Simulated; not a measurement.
# Se4CNb2, PBE: a self-consistent calculation at fixed positions

Program: an electronic-structure code (development build), plane waves with its own PAW datasets. The cell is a crystal's, with a point defect. It was generated, and needn't be a real material.

## Input

Lengths are in Å, energies in eV and positions fractional. Keys for the starting density, mixing and convergence are left out.

```yaml
crystal:
  lattice:
    - [0.007652, 3.468207, 0.008046]
    - [3.917933, -1.712666, 5.501757]
    - [2.972697, -0.006016, -5.485582]
  atoms:
    - { symbol: Se, position: [0.631464, 0.329687, 0.999087] }
    - { symbol: Se, position: [0.337015, 0.738104, 0.046659] }
    - { symbol: C, position: [0.961441, 0.999674, 0.980767] }
    - { symbol: Se, position: [0.912737, 0.78073, 0.543535] }
    - { symbol: Se, position: [0.100737, 0.228071, 0.455143] }
    - { symbol: Nb, position: [0.253755, 0.541243, 0.343914] }
    - { symbol: Nb, position: [0.767337, 0.513176, 0.698281] }
kpoints:
  mp_grid: { grid: [5, 3, 3], shift: [0.5, 0.0, 0.0] }
magnetization:
  spin_polarized: false
scf:
  occupations: { method: fermi_dirac }
  lower_state_search: "off"
hamiltonian:
  pseudopotentials: { kind: paw }
  xc: pbe
basis:
  ecutwfc: 420
```

## Result

- Free energy: -31229.6365 eV per cell, -4461.3766 eV per atom (its zero depends on the PAW datasets)
- Energy extrapolated to zero smearing: -31229.5824 eV per cell
- Valence electrons: 94
- k-points at the start of the run: 23
- Spin: not polarised

Electrons near each atom are the smooth valence density's integral over a sphere (radii in Å: Se 1.40, C 1.06, Nb 1.40). The spheres may overlap, only waves up to 11 Å⁻¹ are summed, and the values aren't ionic charges.

| Atom | Electrons |
|---|---|
| Se 1 | 15.07 |
| Se 2 | 15.04 |
| C 3 | 3.03 |
| Se 4 | 15.61 |
| Se 5 | 15.22 |
| Nb 6 | 11.89 |
| Nb 7 | 11.65 |

Long-wave Fourier components of the smooth valence density, as its integral over the cell times exp(-iG·r), in electrons:

| h k l | d, Å | Re | Im |
|---|---|---|---|
| 0 1 0 | 6.071 | -21.1 | 5.21 |
| 0 0 1 | 5.604 | -5.48 | -2.47 |
| 0 1 -1 | 5.494 | 2.19 | 0.02 |
| 0 1 1 | 3.434 | -2.81 | -0.79 |
| 0 2 -1 | 3.358 | 4.74 | 4.12 |
| 1 0 0 | 3.340 | 8.36 | -1.68 |
| 1 -1 0 | 3.329 | 3.08 | -4.07 |
| 0 1 -2 | 3.119 | -9.09 | -0.22 |
| 0 2 0 | 3.036 | -22.4 | 4.11 |
| 1 0 -1 | 3.034 | -10.1 | -0.79 |
| 1 -1 1 | 3.028 | -5.13 | -1.25 |
| 0 0 2 | 2.802 | 31.4 | -3.01 |
| 0 2 -2 | 2.747 | -39.9 | 3.29 |
| 1 0 1 | 2.729 | -43.1 | 4.30 |

This state isn't known to be the ground state.
